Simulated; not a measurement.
# KF6RhRb2, BLYP: a self-consistent calculation at fixed positions

Program: an electronic-structure code (development build), plane waves with its own PAW datasets. The cell is strained, with displaced atoms. It was generated, and needn't be a real material.

## Input

Lengths are in Å, energies in eV and positions fractional. Keys for the starting density, mixing and convergence are left out.

```yaml
crystal:
  lattice:
    - [0.10911, 4.354152, 4.364863]
    - [4.529123, 0.012326, 4.461647]
    - [4.494174, 4.415988, 0.047274]
  atoms:
    - { symbol: K, position: [0.503809, 0.494788, 0.500145] }
    - { symbol: F, position: [0.789748, 0.210378, 0.218066] }
    - { symbol: F, position: [0.199018, 0.784595, 0.236793] }
    - { symbol: F, position: [0.21634, 0.781985, 0.776938] }
    - { symbol: F, position: [0.76135, 0.229782, 0.775632] }
    - { symbol: F, position: [0.21069, 0.222159, 0.780496] }
    - { symbol: F, position: [0.778726, 0.77433, 0.22395] }
    - { symbol: Rh, position: [0.005859, 0.009766, 0.998403] }
    - { symbol: Rb, position: [0.254104, 0.23827, 0.251194] }
    - { symbol: Rb, position: [0.762364, 0.747667, 0.737865] }
kpoints:
  mp_grid: { grid: [4, 4, 4], shift: [0.5, 0.5, 0.0] }
magnetization:
  spin_polarized: false
scf:
  occupations: { method: gaussian, width: 0.185 }
  lower_state_search: "off"
hamiltonian:
  pseudopotentials: { kind: paw }
  xc: blyp
basis:
  ecutwfc: 420
```

## Result

- Free energy: -19391.8998 eV per cell, -1939.1900 eV per atom (its zero depends on the PAW datasets)
- Energy extrapolated to zero smearing: -19391.8998 eV per cell
- Valence electrons: 86
- k-points at the start of the run: 32
- Spin: not polarised

Electrons near each atom are the smooth valence density's integral over a sphere (radii in Å: K 1.40, F 0.96, Rh 1.40, Rb 1.40). The spheres may overlap, only waves up to 11 Å⁻¹ are summed, and the values aren't ionic charges.

| Atom | Electrons |
|---|---|
| K 1 | 7.97 |
| F 2 | 6.76 |
| F 3 | 6.75 |
| F 4 | 6.71 |
| F 5 | 6.70 |
| F 6 | 6.79 |
| F 7 | 6.70 |
| Rh 8 | 17.05 |
| Rb 9 | 7.44 |
| Rb 10 | 7.44 |

Long-wave Fourier components of the smooth valence density, as its integral over the cell times exp(-iG·r), in electrons:

| h k l | d, Å | Re | Im |
|---|---|---|---|
| 1 1 1 | 5.153 | 13.6 | -0.98 |
| 0 1 0 | 5.135 | 14.6 | -1.03 |
| 0 0 1 | 5.082 | 12.7 | 0.09 |
| 1 0 0 | 4.987 | 15.5 | 0.03 |
| 0 1 1 | 4.455 | 21.6 | -2.98 |
| 1 1 0 | 4.388 | 21.4 | -0.59 |
| 1 0 1 | 4.378 | 21.2 | -1.13 |
| 1 2 1 | 3.178 | 15.4 | -1.73 |
| 1 1 2 | 3.150 | 14.9 | -0.47 |
| 0 1 -1 | 3.118 | 14.7 | -0.62 |
| 1 -1 0 | 3.096 | 15.4 | -1.95 |
| 2 1 1 | 3.081 | 15.0 | -3.99 |
| 1 0 -1 | 3.076 | 14.9 | 0.32 |
| 1 2 2 | 2.713 | 2.13 | -1.87 |

This state isn't known to be the ground state.
